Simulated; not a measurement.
# AuCa2Sb2, r2SCAN: a self-consistent calculation at fixed positions

Program: an electronic-structure code (development build), plane waves with its own PAW datasets. The cell is a crystal's, with a point defect. It was generated, and needn't be a real material.

## Input

Lengths are in Å, energies in eV and positions fractional. Keys for the starting density, mixing and convergence are left out.

```yaml
crystal:
  lattice:
    - [2.280636, 3.908025, 0.072233]
    - [-2.220809, 3.873484, 0.060403]
    - [0.020005, 0.129496, 7.715077]
  atoms:
    - { symbol: Au, position: [0.663941, 0.648537, 0.758322] }
    - { symbol: Ca, position: [0.998313, 0.002251, 0.997416] }
    - { symbol: Ca, position: [0.98166, 0.016211, 0.504453] }
    - { symbol: Sb, position: [0.334824, 0.320594, 0.752478] }
    - { symbol: Sb, position: [0.657163, 0.679511, 0.247269] }
kpoints:
  mp_grid: { grid: [5, 5, 3], shift: [0.5, 0.5, 0.5] }
magnetization:
  spin_polarized: false
scf:
  occupations: { method: fermi_dirac }
  lower_state_search: "off"
hamiltonian:
  pseudopotentials: { kind: paw }
  xc: r2scan
basis:
  ecutwfc: 500
```

## Result

- Free energy: -29809.1710 eV per cell, -5961.8342 eV per atom (its zero depends on the PAW datasets)
- Energy extrapolated to zero smearing: -29809.1195 eV per cell
- Valence electrons: 69
- k-points at the start of the run: 38
- Spin: not polarised

Electrons near each atom are the smooth valence density's integral over a sphere (radii in Å: Au 1.40, Ca 1.40, Sb 1.40). The spheres may overlap, only waves up to 11 Å⁻¹ are summed, and the values aren't ionic charges.

| Atom | Electrons |
|---|---|
| Au 1 | 18.11 |
| Ca 2 | 8.45 |
| Ca 3 | 8.42 |
| Sb 4 | 13.44 |
| Sb 5 | 13.13 |

Long-wave Fourier components of the smooth valence density, as its integral over the cell times exp(-iG·r), in electrons:

| h k l | d, Å | Re | Im |
|---|---|---|---|
| 0 0 1 | 7.712 | 1.37 | 17.8 |
| 1 0 0 | 3.922 | -5.32 | 12.7 |
| 1 1 0 | 3.889 | -3.59 | -13.3 |
| 0 1 0 | 3.870 | -4.26 | 10.5 |
| 0 0 2 | 3.856 | -21.9 | 1.27 |
| 1 0 1 | 3.526 | 5.19 | -6.18 |
| 1 1 1 | 3.520 | -5.12 | -5.97 |
| 0 1 1 | 3.477 | 6.99 | -6.43 |
| 1 0 -1 | 3.466 | -6.05 | 5.99 |
| 0 1 -1 | 3.442 | -7.91 | 8.61 |
| 1 1 -1 | 3.426 | 4.14 | 4.34 |
| 1 1 2 | 2.785 | 24.2 | 9.71 |
| 1 0 2 | 2.779 | 24.3 | -9.03 |
| 0 1 2 | 2.749 | 23.3 | -9.93 |

This state isn't known to be the ground state.
